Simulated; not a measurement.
# Pd6Mn2, a composed functional: a self-consistent calculation at fixed positions

Program: an electronic-structure code (development build), plane waves with its own PAW datasets. The cell is disordered. It was generated, and needn't be a real material.

## Input

Lengths are in Å, energies in eV and positions fractional. Keys for the starting density, mixing and convergence are left out.

```yaml
crystal:
  lattice:
    - [4.098653, 0.070803, 0.041127]
    - [-0.022714, 5.65427, 0.499255]
    - [-1.607388, -0.490554, 5.122811]
  atoms:
    - { symbol: Pd, position: [0.040634, 0.138752, 0.574654] }
    - { symbol: Pd, position: [0.568051, 0.866067, 0.582344] }
    - { symbol: Pd, position: [0.521654, 0.453078, 0.225562] }
    - { symbol: Pd, position: [0.947651, 0.774884, 0.272778] }
    - { symbol: Pd, position: [0.128473, 0.651824, 0.738942] }
    - { symbol: Pd, position: [0.981727, 0.222818, 0.108462] }
    - { symbol: Mn, position: [0.581318, 0.369127, 0.692367] }
    - { symbol: Mn, position: [0.441301, 0.993065, 0.991173] }
kpoints:
  mp_grid: { grid: [5, 3, 4], shift: [0.0, 0.0, 0.0] }
magnetization:
  spin_polarized: false
scf:
  occupations: { method: gaussian, width: 0.0112 }
  lower_state_search: "off"
hamiltonian:
  pseudopotentials: { kind: paw }
  xc: { exchange: rpw86, correlation: pbe }
basis:
  ecutwfc: 420
```

## Result

- Free energy: -49947.7316 eV per cell, -6243.4665 eV per atom (its zero depends on the PAW datasets)
- Energy extrapolated to zero smearing: -49947.7308 eV per cell
- Valence electrons: 138
- k-points at the start of the run: 31
- Spin: not polarised

Electrons near each atom are the smooth valence density's integral over a sphere (radii in Å: Pd 1.40, Mn 1.40). The spheres may overlap, only waves up to 11 Å⁻¹ are summed, and the values aren't ionic charges.

| Atom | Electrons |
|---|---|
| Pd 1 | 17.59 |
| Pd 2 | 17.56 |
| Pd 3 | 17.42 |
| Pd 4 | 17.47 |
| Pd 5 | 17.49 |
| Pd 6 | 17.56 |
| Mn 7 | 14.56 |
| Mn 8 | 14.60 |

Long-wave Fourier components of the smooth valence density, as its integral over the cell times exp(-iG·r), in electrons:

| h k l | d, Å | Re | Im |
|---|---|---|---|
| 0 1 0 | 5.676 | 5.82 | -1.19 |
| 0 0 1 | 5.160 | -7.61 | 2.72 |
| 1 0 0 | 3.923 | 1.93 | 1.73 |
| 0 1 -1 | 3.821 | 1.33 | -12.8 |
| 0 1 1 | 3.814 | -3.43 | -6.56 |
| 1 0 -1 | 3.679 | -12.7 | 2.37 |
| 1 1 0 | 3.247 | 10.2 | -2.71 |
| 1 -1 0 | 3.208 | 4.08 | -0.70 |
| 1 1 -1 | 3.106 | -2.83 | 1.03 |
| 1 -1 -1 | 3.068 | -9.12 | 18.2 |
| 0 2 0 | 2.838 | -9.41 | 6.36 |
| 1 0 1 | 2.761 | 6.12 | -13.0 |
| 0 0 2 | 2.580 | -13.9 | -33.5 |
| 1 0 -2 | 2.516 | -10.3 | -2.48 |

This state isn't known to be the ground state.
